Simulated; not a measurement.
# SnTiPt, r2SCAN: a self-consistent calculation at fixed positions

Program: an electronic-structure code (development build), plane waves with its own PAW datasets. The cell is strained, with displaced atoms. It was generated, and needn't be a real material.

## Input

Lengths are in Å, energies in eV and positions fractional. Keys for the starting density, mixing and convergence are left out.

```yaml
crystal:
  lattice:
    - [-0.08577, 2.972466, 2.97219]
    - [2.930109, -0.064982, 2.951402]
    - [2.932358, 2.953926, -0.067231]
  atoms:
    - { symbol: Sn, position: [0.469598, 0.507448, 0.521397] }
    - { symbol: Ti, position: [0.910805, 0.073612, 0.036913] }
    - { symbol: Pt, position: [0.233939, 0.285887, 0.21836] }
kpoints:
  mp_grid: { grid: [5, 5, 5], shift: [0.0, 0.5, 0.5] }
magnetization:
  spin_polarized: false
scf:
  occupations: { method: cold, width: 0.0831 }
  lower_state_search: "off"
hamiltonian:
  pseudopotentials: { kind: paw }
  xc: r2scan
basis:
  ecutwfc: 500
```

## Result

- Free energy: -21081.4503 eV per cell, -7027.1501 eV per atom (its zero depends on the PAW datasets)
- Energy extrapolated to zero smearing: -21081.4503 eV per cell
- Valence electrons: 44
- k-points at the start of the run: 63
- Spin: not polarised

Electrons near each atom are the smooth valence density's integral over a sphere (radii in Å: Sn 1.40, Ti 1.40, Pt 1.40). The spheres may overlap, only waves up to 11 Å⁻¹ are summed, and the values aren't ionic charges.

| Atom | Electrons |
|---|---|
| Sn 1 | 12.76 |
| Ti 2 | 11.20 |
| Pt 3 | 17.64 |

Long-wave Fourier components of the smooth valence density, as the integral over the cell of the density times exp(-iG·r), in electrons:

| h k l | d, Å | Re | Im |
|---|---|---|---|
| 1 0 0 | 3.499 | -0.98 | -9.71 |
| 0 0 1 | 3.469 | 1.26 | -12.7 |
| 0 1 0 | 3.466 | -4.67 | -15.2 |
| 1 1 1 | 3.367 | -2.04 | 10.8 |
| 1 0 1 | 2.994 | 4.64 | -0.40 |
| 1 1 0 | 2.994 | 4.53 | 3.24 |
| 0 1 1 | 2.972 | 2.70 | -5.82 |
| 1 0 -1 | 2.142 | 16.1 | 4.83 |
| 1 -1 0 | 2.140 | 14.9 | 8.04 |
| 0 1 -1 | 2.135 | 17.2 | -3.62 |
| 2 1 1 | 2.100 | 16.8 | 4.39 |
| 1 1 2 | 2.080 | 16.7 | -0.67 |
| 1 2 1 | 2.079 | 16.3 | -4.04 |
| 1 1 -1 | 1.823 | -2.04 | -4.79 |

This state isn't known to be the ground state.
